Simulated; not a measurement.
# Cl6Ce2, PBE: a self-consistent calculation at fixed positions

Program: an electronic-structure code (development build), plane waves with its own PAW datasets. The cell is a known structure type with other elements put in, at an estimated volume. It was generated, and needn't be a real material.

## Input

Lengths are in Å, energies in eV and positions fractional. Keys for the starting density, mixing and convergence are left out.

```yaml
crystal:
  lattice:
    - [3.81304809, 0.0, 0.0]
    - [1.90652355, -5.90293027, 0.0]
    - [0.0, 0.0, -8.50041888]
  atoms:
    - { symbol: Cl, position: [0.5864, 0.8272, 0.75] }
    - { symbol: Cl, position: [0.4136, 0.1728, 0.25] }
    - { symbol: Cl, position: [0.1479, 0.7042, 0.4335] }
    - { symbol: Cl, position: [0.8521, 0.2958, 0.9335] }
    - { symbol: Cl, position: [0.8521, 0.2958, 0.5665] }
    - { symbol: Cl, position: [0.1479, 0.7042, 0.0665] }
    - { symbol: Ce, position: [0.2432, 0.5136, 0.75] }
    - { symbol: Ce, position: [0.7568, 0.4864, 0.25] }
kpoints:
  mp_grid: { grid: [5, 3, 2], shift: [0.5, 0.0, 0.0] }
magnetization:
  spin_polarized: true
scf:
  occupations: { method: fermi_dirac }
hamiltonian:
  pseudopotentials: { kind: paw }
  xc: pbe
basis:
  ecutwfc: 420
```

## Result

- Free energy: -19645.5990 eV per cell, -2455.6999 eV per atom (its zero depends on the PAW datasets)
- Energy extrapolated to zero smearing: -19645.4346 eV per cell
- Valence electrons: 66
- k-points at the start of the run: 16
- Spin: collinear
- Total spin moment of the cell: about 2.0 μB

Electrons near each atom are the smooth valence density's integral over a sphere (radii in Å: Cl 1.28, Ce 1.40). The spheres may overlap, only waves up to 11 Å⁻¹ are summed, and the values aren't ionic charges. The spin moments are the program's own, from other spheres that don't overlap.

| Atom | Electrons | Spin moment, μB |
|---|---|---|
| Cl 1 | 6.29 | -0.01 |
| Cl 2 | 6.29 | -0.01 |
| Cl 3 | 6.29 | -0.01 |
| Cl 4 | 6.29 | -0.01 |
| Cl 5 | 6.29 | -0.01 |
| Cl 6 | 6.29 | -0.01 |
| Ce 7 | 9.37 | 0.93 |
| Ce 8 | 9.37 | 0.93 |

Long-wave Fourier components of the smooth valence density, as its integral over the cell times exp(-iG·r), in electrons:

| h k l | d, Å | Re | Im |
|---|---|---|---|
| 0 1 0 | 5.903 | -19.0 | 0.00 |
| 0 1 1 | 4.848 | -2.58 | 0.00 |
| 0 1 -1 | 4.848 | 2.58 | 0.00 |
| 0 0 2 | 4.250 | -10.7 | 0.00 |
| 1 1 0 | 3.628 | 3.49 | 0.00 |
| 1 0 0 | 3.628 | 3.49 | 0.00 |
| 0 1 2 | 3.449 | 4.28 | 0.00 |
| 0 1 -2 | 3.449 | 4.28 | 0.00 |
| 1 1 1 | 3.337 | -1.21 | 0.00 |
| 1 1 -1 | 3.337 | 1.21 | 0.00 |
| 1 0 1 | 3.337 | 1.21 | 0.00 |
| 1 0 -1 | 3.337 | -1.21 | 0.00 |
| 0 2 0 | 2.951 | -6.40 | 0.00 |
| 0 2 1 | 2.788 | -6.63 | 0.00 |

This state isn't known to be the ground state. An open f shell has many self-consistent states, and a run often ends in a higher one.
